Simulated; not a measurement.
# O2Sn2Ba6, a composed functional: a self-consistent calculation at fixed positions

Program: an electronic-structure code (development build), plane waves with its own PAW datasets. The cell is strained, with displaced atoms. It was generated, and needn't be a real material.

## Input

Lengths are in Å, energies in eV and positions fractional. Keys for the starting density, mixing and convergence are left out.

```yaml
crystal:
  lattice:
    - [5.571233, 7.0e-06, -5.576376]
    - [-0.016245, 5.50953, -0.016252]
    - [5.572283, -0.032497, 5.577426]
  atoms:
    - { symbol: O, position: [0.977412, 0.514924, 0.473341] }
    - { symbol: O, position: [0.499567, 0.562284, 0.01444] }
    - { symbol: Sn, position: [0.990624, 0.00879, 0.971086] }
    - { symbol: Sn, position: [0.507366, 0.943692, 0.496358] }
    - { symbol: Ba, position: [0.255244, 0.481244, 0.743893] }
    - { symbol: Ba, position: [0.766514, 0.511249, 0.289371] }
    - { symbol: Ba, position: [0.007204, 0.017672, 0.545325] }
    - { symbol: Ba, position: [0.470601, 0.000277, 0.940292] }
    - { symbol: Ba, position: [0.255123, 0.556668, 0.230133] }
    - { symbol: Ba, position: [0.781692, 0.500344, 0.731705] }
kpoints:
  mp_grid: { grid: [3, 3, 3], shift: [0.5, 0.5, 0.5] }
magnetization:
  spin_polarized: false
scf:
  occupations: { method: fermi_dirac }
  lower_state_search: "off"
hamiltonian:
  pseudopotentials: { kind: paw }
  xc: { exchange: rpw86, correlation: pbe }
basis:
  ecutwfc: 420
```

## Result

- Free energy: -49333.6135 eV per cell, -4933.3614 eV per atom (its zero depends on the PAW datasets)
- Energy extrapolated to zero smearing: -49333.5900 eV per cell
- Valence electrons: 100
- k-points at the start of the run: 14
- Spin: not polarised

Electrons near each atom are the smooth valence density's integral over a sphere (radii in Å: O 0.95, Sn 1.40, Ba 1.40). The spheres may overlap, only waves up to 11 Å⁻¹ are summed, and the values aren't ionic charges.

| Atom | Electrons |
|---|---|
| O 1 | 5.68 |
| O 2 | 5.56 |
| Sn 3 | 12.24 |
| Sn 4 | 12.24 |
| Ba 5 | 7.39 |
| Ba 6 | 7.49 |
| Ba 7 | 7.40 |
| Ba 8 | 7.40 |
| Ba 9 | 7.37 |
| Ba 10 | 7.41 |

Long-wave Fourier components of the smooth valence density, as the integral over the cell of the density times exp(-iG·r), in electrons:

| h k l | d, Å | Re | Im |
|---|---|---|---|
| 0 0 1 | 7.884 | -2.60 | 6.13 |
| 1 0 0 | 7.883 | 1.96 | 0.12 |
| 1 0 -1 | 5.577 | -1.50 | -6.78 |
| 1 0 1 | 5.572 | -0.32 | -2.53 |
| 0 1 0 | 5.509 | -1.18 | 7.51 |
| 0 1 -1 | 4.534 | -1.49 | -8.46 |
| 1 -1 0 | 4.516 | -1.68 | 5.30 |
| 1 1 0 | 4.516 | -0.31 | -7.96 |
| 0 1 1 | 4.498 | 6.06 | 4.49 |
| 0 0 2 | 3.942 | 18.1 | 5.15 |
| 2 0 0 | 3.941 | 20.3 | 6.80 |
| 1 1 -1 | 3.931 | 20.6 | 3.86 |
| 1 -1 1 | 3.929 | 19.3 | 5.04 |
| 1 -1 -1 | 3.908 | 19.4 | -2.03 |

This state isn't known to be the ground state.
